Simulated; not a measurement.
# Yb4Sn8Li4, r2SCAN: a self-consistent calculation at fixed positions

Program: an electronic-structure code (development build), plane waves with its own PAW datasets. The cell is a known structure type with other elements put in, then strained and with its atoms displaced. It was generated, and needn't be a real material.

## Input

Lengths are in Å, energies in eV and positions fractional. Keys for the starting density, mixing and convergence are left out.

```yaml
crystal:
  lattice:
    - [8.667708, -0.13619, 0.144658]
    - [-0.066601, 4.202429, 0.017776]
    - [0.19176, 0.048186, 11.528341]
  atoms:
    - { symbol: Yb, position: [0.137148, 0.214744, 0.3651] }
    - { symbol: Yb, position: [0.363095, 0.74686, 0.863635] }
    - { symbol: Yb, position: [0.635584, 0.253271, 0.132618] }
    - { symbol: Yb, position: [0.870652, 0.745645, 0.636369] }
    - { symbol: Sn, position: [0.157287, 0.259183, 0.67723] }
    - { symbol: Sn, position: [0.343163, 0.744325, 0.17779] }
    - { symbol: Sn, position: [0.658282, 0.24585, 0.818548] }
    - { symbol: Sn, position: [0.842031, 0.758578, 0.326415] }
    - { symbol: Sn, position: [0.230053, 0.248565, 0.068009] }
    - { symbol: Sn, position: [0.268449, 0.740553, 0.567249] }
    - { symbol: Sn, position: [0.740141, 0.251492, 0.434762] }
    - { symbol: Sn, position: [0.771202, 0.753713, 0.937258] }
    - { symbol: Li, position: [0.489475, 0.260812, 0.608476] }
    - { symbol: Li, position: [0.011763, 0.755086, 0.106156] }
    - { symbol: Li, position: [0.989044, 0.222116, 0.88766] }
    - { symbol: Li, position: [0.511113, 0.748731, 0.39464] }
kpoints:
  mp_grid: { grid: [2, 4, 2], shift: [0.5, 0.5, 0.0] }
magnetization:
  spin_polarized: false
scf:
  occupations: { method: fermi_dirac }
  lower_state_search: standard
hamiltonian:
  pseudopotentials: { kind: paw }
  xc: r2scan
basis:
  ecutwfc: 500
```

## Result

- Free energy: -104360.3152 eV per cell, -6522.5197 eV per atom (its zero depends on the PAW datasets)
- Energy extrapolated to zero smearing: -104360.0687 eV per cell
- Valence electrons: 220
- k-points at the start of the run: 8
- Spin: not polarised

Electrons near each atom are the smooth valence density's integral over a sphere (radii in Å: Yb 1.40, Sn 1.40, Li 1.40). The spheres may overlap, only waves up to 11 Å⁻¹ are summed, and the values aren't ionic charges.

| Atom | Electrons |
|---|---|
| Yb 1 | 21.93 |
| Yb 2 | 21.92 |
| Yb 3 | 21.92 |
| Yb 4 | 21.93 |
| Sn 5 | 12.48 |
| Sn 6 | 12.43 |
| Sn 7 | 12.40 |
| Sn 8 | 12.49 |
| Sn 9 | 12.45 |
| Sn 10 | 12.49 |
| Sn 11 | 12.50 |
| Sn 12 | 12.43 |
| Li 13 | 2.61 |
| Li 14 | 2.62 |
| Li 15 | 2.64 |
| Li 16 | 2.60 |

Long-wave Fourier components of the smooth valence density, as its integral over the cell times exp(-iG·r), in electrons:

| h k l | d, Å | Re | Im |
|---|---|---|---|
| 0 0 1 | 11.523 | -0.38 | 0.66 |
| 1 0 0 | 8.661 | 1.67 | -0.72 |
| 1 0 1 | 7.038 | -37.2 | 0.84 |
| 1 0 -1 | 6.814 | -37.3 | -0.04 |
| 0 0 2 | 5.762 | -5.49 | -0.81 |
| 1 0 2 | 4.873 | -1.97 | 1.67 |
| 1 0 -2 | 4.725 | 2.68 | 0.86 |
| 2 0 0 | 4.330 | -58.3 | 1.43 |
| 0 1 0 | 4.201 | 2.77 | 0.48 |
| 2 0 1 | 4.099 | -28.1 | 0.20 |
| 2 0 -1 | 4.010 | 26.9 | -2.43 |
| 0 1 1 | 3.958 | -32.0 | -4.22 |
| 0 1 -1 | 3.935 | 28.8 | 3.69 |
| 0 0 3 | 3.841 | 0.90 | -3.20 |

This state isn't known to be the ground state.
